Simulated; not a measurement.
# Y2Rh4, a composed functional: a self-consistent calculation at fixed positions

Program: an electronic-structure code (development build), plane waves with its own PAW datasets. The cell matches entry 2310883 of the Crystallography Open Database, at 0.976 times its volume per atom.

## Input

Lengths are in Å, energies in eV and positions fractional. Keys for the starting density, mixing and convergence are left out.

```yaml
crystal:
  lattice:
    - [0.0, 3.69951479, 3.69951479]
    - [3.69951479, 0.0, 3.69951479]
    - [3.69951479, 3.69951479, 0.0]
  atoms:
    - { symbol: "Y", position: [0.0, 0.0, 0.0] }
    - { symbol: "Y", position: [0.25, 0.25, 0.25] }
    - { symbol: Rh, position: [0.625, 0.625, 0.625], spin: 1.0 }
    - { symbol: Rh, position: [0.125, 0.625, 0.625], spin: 1.0 }
    - { symbol: Rh, position: [0.625, 0.625, 0.125], spin: 1.0 }
    - { symbol: Rh, position: [0.625, 0.125, 0.625], spin: 1.0 }
kpoints:
  mp_grid: { grid: [3, 3, 3], shift: [0, 0, 0] }
magnetization:
  spin_polarized: true
scf:
  occupations: { method: fermi_dirac }
hamiltonian:
  pseudopotentials: { kind: paw }
  xc:
    exchange: pbe
    correlation: pbe
    exx: { coeff: 0.21, omega: 0.309 }
basis:
  ecutwfc: 420
```

## Result

The hybrid ran on the mesh above. Its free energy and density were then corrected to a 4×4×4 mesh, by adding the change that a PBE run showed between the two meshes.

- Free energy: -33323.8820 eV per cell, -5553.9803 eV per atom (its zero depends on the PAW datasets)
- Valence electrons: 90
- k-points at the start of the run: 4
- Spin: collinear, with every site's spin moment under 0.01 μB

Electrons near each atom are the smooth valence density's integral over a sphere (radii in Å: Y 1.40, Rh 1.40). The spheres may overlap, only waves up to 11 Å⁻¹ are summed, and the values aren't ionic charges.

| Atom | Electrons |
|---|---|
| Y 1 | 8.98 |
| Y 2 | 8.98 |
| Rh 3 | 16.54 |
| Rh 4 | 16.54 |
| Rh 5 | 16.54 |
| Rh 6 | 16.54 |

Long-wave Fourier components of the smooth valence density, as its integral over the cell times exp(-iG·r), in electrons:

| h k l | d, Å | Re | Im |
|---|---|---|---|
| 0 0 1 | 4.272 | -11.7 | 11.7 |
| 0 1 0 | 4.272 | -11.7 | 11.7 |
| 1 0 0 | 4.272 | -11.7 | 11.7 |
| 1 1 1 | 4.272 | -11.7 | -11.7 |
| 0 1 -1 | 2.616 | 8.66 | 0.00 |
| 1 0 -1 | 2.616 | 8.66 | 0.00 |
| 1 1 2 | 2.616 | 8.66 | 0.00 |
| 1 2 1 | 2.616 | 8.66 | 0.00 |
| 1 -1 0 | 2.616 | 8.66 | 0.00 |
| 2 1 1 | 2.616 | 8.66 | 0.00 |
| 0 1 2 | 2.231 | 14.5 | 14.5 |
| 0 2 1 | 2.231 | 14.5 | 14.5 |
| 1 0 2 | 2.231 | 14.5 | 14.5 |
| 1 1 -1 | 2.231 | 14.5 | -14.5 |

This state isn't known to be the ground state.
